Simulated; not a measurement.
# CsMn4As3, r2SCAN: a self-consistent calculation at fixed positions

Program: an electronic-structure code (development build), plane waves with its own PAW datasets. The cell is a known structure type with other elements put in, then strained and with its atoms displaced. It was generated, and needn't be a real material.

## Input

Lengths are in Å, energies in eV and positions fractional. Keys for the starting density, mixing and convergence are left out.

```yaml
crystal:
  lattice:
    - [4.234482, 0.059457, -0.056431]
    - [0.059457, 4.21683, 0.058494]
    - [-0.142748, 0.147968, 10.625916]
  atoms:
    - { symbol: Cs, position: [0.00025, 0.032856, 0.490838] }
    - { symbol: Mn, position: [0.983572, 0.472141, 0.147791] }
    - { symbol: Mn, position: [0.469396, 0.004329, 0.15927] }
    - { symbol: Mn, position: [0.992662, 0.467278, 0.84295] }
    - { symbol: Mn, position: [0.467378, 0.981368, 0.842749] }
    - { symbol: As, position: [0.503063, 0.511042, 0.283722] }
    - { symbol: As, position: [0.489016, 0.518348, 0.712964] }
    - { symbol: As, position: [0.993125, 0.029944, 0.998941] }
kpoints:
  mp_grid: { grid: [4, 4, 2], shift: [0.5, 0.5, 0.5] }
magnetization:
  spin_polarized: false
scf:
  occupations: { method: fermi_dirac }
  lower_state_search: "off"
hamiltonian:
  pseudopotentials: { kind: paw }
  xc: r2scan
basis:
  ecutwfc: 500
```

## Result

- Free energy: -35890.0626 eV per cell, -4486.2578 eV per atom (its zero depends on the PAW datasets)
- Energy extrapolated to zero smearing: -35889.7412 eV per cell
- Valence electrons: 114
- k-points at the start of the run: 16
- Spin: not polarised

Electrons near each atom are the smooth valence density's integral over a sphere (radii in Å: Cs 1.40, Mn 1.40, As 1.40). The spheres may overlap, only waves up to 11 Å⁻¹ are summed, and the values aren't ionic charges.

| Atom | Electrons |
|---|---|
| Cs 1 | 6.70 |
| Mn 2 | 14.24 |
| Mn 3 | 14.25 |
| Mn 4 | 14.25 |
| Mn 5 | 14.22 |
| As 6 | 14.16 |
| As 7 | 14.15 |
| As 8 | 14.18 |

Long-wave Fourier components of the smooth valence density, as the integral over the cell of the density times exp(-iG·r), in electrons:

| h k l | d, Å | Re | Im |
|---|---|---|---|
| 0 0 1 | 10.620 | 32.5 | -0.05 |
| 0 0 2 | 5.310 | -24.1 | -0.01 |
| 1 0 0 | 4.232 | -6.76 | -3.13 |
| 0 1 0 | 4.214 | -7.04 | -4.62 |
| 1 0 -1 | 3.969 | 11.6 | -1.34 |
| 0 1 1 | 3.956 | 9.98 | -4.31 |
| 1 0 1 | 3.895 | 14.8 | -0.45 |
| 0 1 -1 | 3.880 | 13.2 | -3.19 |
| 0 0 3 | 3.540 | -23.3 | -1.50 |
| 1 0 -2 | 3.354 | 34.8 | 1.70 |
| 0 1 2 | 3.348 | 30.9 | -2.05 |
| 1 0 2 | 3.266 | 34.8 | 2.60 |
| 0 1 -2 | 3.256 | 32.0 | -4.85 |
| 1 1 0 | 3.030 | -6.98 | -14.0 |

This state isn't known to be the ground state. Spin polarisation was switched off, and a magnetic state may lie much lower.
